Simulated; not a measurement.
# I4Tl2Ag2, a composed functional: a self-consistent calculation at fixed positions

Program: an electronic-structure code (development build), plane waves with its own PAW datasets. The cell is strained, with displaced atoms. It was generated, and needn't be a real material.

## Input

Lengths are in Å, energies in eV and positions fractional. Keys for the starting density, mixing and convergence are left out.

```yaml
crystal:
  lattice:
    - [-4.211032, 4.180855, 3.868651]
    - [4.168111, -4.179445, 3.820384]
    - [4.296892, 4.265305, -3.867116]
  atoms:
    - { symbol: I, position: [0.720583, 0.202803, 0.899969] }
    - { symbol: I, position: [0.178019, 0.309783, 0.508071] }
    - { symbol: I, position: [0.314977, 0.830946, 0.135018] }
    - { symbol: I, position: [0.805237, 0.680724, 0.47076] }
    - { symbol: Tl, position: [0.266438, 0.277937, 0.013543] }
    - { symbol: Tl, position: [0.756287, 0.747992, 0.990699] }
    - { symbol: Ag, position: [0.238091, 0.721734, 0.501199] }
    - { symbol: Ag, position: [0.780437, 0.262294, 0.520106] }
kpoints:
  mp_grid: { grid: [3, 3, 3], shift: [0.5, 0.0, 0.5] }
magnetization:
  spin_polarized: false
scf:
  occupations: { method: fermi_dirac }
  lower_state_search: "off"
hamiltonian:
  pseudopotentials: { kind: paw }
  xc: { exchange: pbe, correlation: none }
basis:
  ecutwfc: 420
```

## Result

- Free energy: -67405.3254 eV per cell, -8425.6657 eV per atom (its zero depends on the PAW datasets)
- Energy extrapolated to zero smearing: -67405.3254 eV per cell
- Valence electrons: 132
- k-points at the start of the run: 14
- Spin: not polarised

Electrons near each atom are the smooth valence density's integral over a sphere (radii in Å: I 1.40, Tl 1.40, Ag 1.40). The spheres may overlap, only waves up to 11 Å⁻¹ are summed, and the values aren't ionic charges.

| Atom | Electrons |
|---|---|
| I 1 | 15.08 |
| I 2 | 15.12 |
| I 3 | 15.08 |
| I 4 | 15.09 |
| Tl 5 | 11.13 |
| Tl 6 | 11.12 |
| Ag 7 | 17.89 |
| Ag 8 | 17.91 |

Long-wave Fourier components of the smooth valence density, as its integral over the cell times exp(-iG·r), in electrons:

| h k l | d, Å | Re | Im |
|---|---|---|---|
| 0 0 1 | 6.040 | -19.8 | -2.34 |
| 1 -1 0 | 5.918 | -21.1 | 4.48 |
| 1 0 -1 | 5.723 | -3.54 | 0.08 |
| 1 0 0 | 5.687 | 6.58 | 1.35 |
| 0 1 -1 | 5.684 | 0.46 | -0.07 |
| 0 1 0 | 5.660 | -6.32 | -1.58 |
| 1 -1 -1 | 4.232 | 16.1 | -1.94 |
| 1 -1 1 | 4.222 | 7.84 | -4.72 |
| 1 1 -1 | 3.844 | 2.81 | -1.55 |
| 1 0 -2 | 3.430 | 36.1 | 1.14 |
| 0 1 -2 | 3.420 | -22.9 | -1.92 |
| 1 0 1 | 3.407 | -31.8 | 4.26 |
| 0 1 1 | 3.404 | 33.5 | -3.12 |
| 2 -1 -1 | 3.386 | -29.5 | -0.40 |

This state isn't known to be the ground state.
